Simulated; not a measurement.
# Ag6P2O8, PBE: a self-consistent calculation at fixed positions

Program: an electronic-structure code (development build), plane waves with its own PAW datasets. The cell matches entry 1007043 of the Crystallography Open Database, at 1.045 times its volume per atom.

## Input

Lengths are in Å, energies in eV and positions fractional. Keys for the starting density, mixing and convergence are left out.

```yaml
crystal:
  lattice:
    - [6.114479, 0.0, 0.0]
    - [0.0, 6.114479, 0.0]
    - [0.0, 0.0, 6.114479]
  atoms:
    - { symbol: Ag, position: [0.25, 0.0, 0.5] }
    - { symbol: Ag, position: [0.5, 0.25, 0.0] }
    - { symbol: Ag, position: [0.75, 0.0, 0.5] }
    - { symbol: Ag, position: [0.5, 0.75, 0.0] }
    - { symbol: Ag, position: [0.0, 0.5, 0.25] }
    - { symbol: Ag, position: [0.0, 0.5, 0.75] }
    - { symbol: P, position: [0.0, 0.0, 0.0] }
    - { symbol: P, position: [0.5, 0.5, 0.5] }
    - { symbol: O, position: [0.1486, 0.1486, 0.1486] }
    - { symbol: O, position: [0.6486, 0.3514, 0.3514] }
    - { symbol: O, position: [0.8514, 0.8514, 0.1486] }
    - { symbol: O, position: [0.3514, 0.6486, 0.3514] }
    - { symbol: O, position: [0.1486, 0.8514, 0.8514] }
    - { symbol: O, position: [0.6486, 0.6486, 0.6486] }
    - { symbol: O, position: [0.8514, 0.1486, 0.8514] }
    - { symbol: O, position: [0.3514, 0.3514, 0.6486] }
kpoints:
  mp_grid: { grid: [3, 3, 3], shift: [0.0, 0.0, 0.0] }
magnetization:
  spin_polarized: false
scf:
  occupations: { method: fermi_dirac }
  lower_state_search: "off"
hamiltonian:
  pseudopotentials: { kind: paw }
  xc: pbe
basis:
  ecutwfc: 420
```

## Result

- Free energy: -51591.0804 eV per cell, -3224.4425 eV per atom (its zero depends on the PAW datasets)
- Energy extrapolated to zero smearing: -51591.0659 eV per cell
- Valence electrons: 172
- k-points at the start of the run: 4
- Spin: not polarised

Electrons near each atom are the smooth valence density's integral over a sphere (radii in Å: Ag 1.40, P 1.39, O 0.95). The spheres may overlap, only waves up to 11 Å⁻¹ are summed, and the values aren't ionic charges.

| Atom | Electrons |
|---|---|
| Ag 1 | 17.86 |
| Ag 2 | 17.86 |
| Ag 3 | 17.86 |
| Ag 4 | 17.86 |
| Ag 5 | 17.86 |
| Ag 6 | 17.86 |
| P 7 | 9.07 |
| P 8 | 9.07 |
| O 9 | 5.80 |
| O 10 | 5.80 |
| O 11 | 5.80 |
| O 12 | 5.80 |
| O 13 | 5.80 |
| O 14 | 5.80 |
| O 15 | 5.80 |
| O 16 | 5.80 |

Long-wave Fourier components of the smooth valence density, as its integral over the cell times exp(-iG·r), in electrons:

| h k l | d, Å | Re | Im |
|---|---|---|---|
| 0 1 1 | 4.324 | -10.3 | 0.00 |
| 0 1 -1 | 4.324 | -10.3 | 0.00 |
| 1 0 1 | 4.324 | -10.3 | 0.00 |
| 1 0 -1 | 4.324 | -10.3 | 0.00 |
| 1 1 0 | 4.324 | -10.3 | 0.00 |
| 1 -1 0 | 4.324 | -10.3 | 0.00 |
| 0 0 2 | 3.057 | 18.4 | 0.00 |
| 0 2 0 | 3.057 | 18.4 | 0.00 |
| 2 0 0 | 3.057 | 18.4 | 0.00 |
| 0 1 2 | 2.735 | 47.3 | 0.00 |
| 0 1 -2 | 2.735 | 47.3 | 0.00 |
| 0 2 1 | 2.735 | -47.3 | 0.00 |
| 0 2 -1 | 2.735 | -47.3 | 0.00 |
| 1 0 2 | 2.735 | -47.3 | 0.00 |

This state isn't known to be the ground state.
